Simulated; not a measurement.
# Gd2PtSi4Al6, PBE: a self-consistent calculation at fixed positions

Program: an electronic-structure code (development build), plane waves with its own PAW datasets. The cell is strained, with displaced atoms. It was generated, and needn't be a real material.

## Input

Lengths are in Å, energies in eV and positions fractional. Keys for the starting density, mixing and convergence are left out.

```yaml
crystal:
  lattice:
    - [4.152932, -0.03143, -0.033416]
    - [-2.103685, 3.589001, 0.085533]
    - [-2.222149, 1.5317, 16.716664]
  atoms:
    - { symbol: Gd, position: [0.445208, 0.575513, 0.302941] }
    - { symbol: Gd, position: [0.572629, 0.427074, 0.702077] }
    - { symbol: Pt, position: [0.006554, 0.004618, 0.997427] }
    - { symbol: Si, position: [0.145217, 0.887633, 0.400352] }
    - { symbol: Si, position: [0.882855, 0.15053, 0.59308] }
    - { symbol: Si, position: [0.712191, 0.255606, 0.196696] }
    - { symbol: Si, position: [0.289899, 0.758196, 0.801513] }
    - { symbol: Al, position: [0.813211, 0.219532, 0.447212] }
    - { symbol: Al, position: [0.181393, 0.813965, 0.556703] }
    - { symbol: Al, position: [0.667437, 0.291554, 0.043459] }
    - { symbol: Al, position: [0.319162, 0.66216, 0.95556] }
    - { symbol: Al, position: [0.032189, 0.925013, 0.154304] }
    - { symbol: Al, position: [0.964905, 0.047311, 0.854851] }
kpoints:
  mp_grid: { grid: [5, 5, 1], shift: [0.5, 0.5, 0.0] }
magnetization:
  spin_polarized: false
scf:
  occupations: { method: fermi_dirac }
  lower_state_search: "off"
hamiltonian:
  pseudopotentials: { kind: paw }
  xc: pbe
basis:
  ecutwfc: 420
```

## Result

- Free energy: -36947.9569 eV per cell, -2842.1505 eV per atom (its zero depends on the PAW datasets)
- Energy extrapolated to zero smearing: -36947.0740 eV per cell
- Valence electrons: 88
- k-points at the start of the run: 13
- Spin: not polarised

Electrons near each atom are the smooth valence density's integral over a sphere (radii in Å: Gd 1.40, Pt 1.40, Si 1.40, Al 1.40). The spheres may overlap, only waves up to 11 Å⁻¹ are summed, and the values aren't ionic charges.

| Atom | Electrons |
|---|---|
| Gd 1 | 15.93 |
| Gd 2 | 15.90 |
| Pt 3 | 17.49 |
| Si 4 | 3.55 |
| Si 5 | 3.60 |
| Si 6 | 3.53 |
| Si 7 | 3.52 |
| Al 8 | 2.25 |
| Al 9 | 2.23 |
| Al 10 | 2.43 |
| Al 11 | 2.51 |
| Al 12 | 2.22 |
| Al 13 | 2.32 |

Long-wave Fourier components of the smooth valence density, as its integral over the cell times exp(-iG·r), in electrons:

| h k l | d, Å | Re | Im |
|---|---|---|---|
| 0 0 1 | 16.666 | 6.36 | 0.33 |
| 0 0 2 | 8.333 | -6.41 | 1.45 |
| 0 0 3 | 5.555 | 33.5 | 0.00 |
| 0 0 4 | 4.167 | 19.1 | 0.38 |
| 1 -1 -1 | 3.612 | -5.97 | 0.51 |
| 1 0 0 | 3.559 | -6.44 | 0.50 |
| 1 -1 0 | 3.559 | 23.4 | -1.17 |
| 0 1 1 | 3.554 | 25.1 | -0.34 |
| 0 1 0 | 3.552 | -5.13 | -0.52 |
| 1 0 -1 | 3.528 | 23.2 | -1.31 |
| 1 -1 -2 | 3.502 | 10.5 | -0.42 |
| 1 0 1 | 3.435 | 10.1 | 0.01 |
| 0 1 2 | 3.405 | 19.4 | -0.58 |
| 0 1 -1 | 3.399 | 8.84 | -0.32 |

This state isn't known to be the ground state.
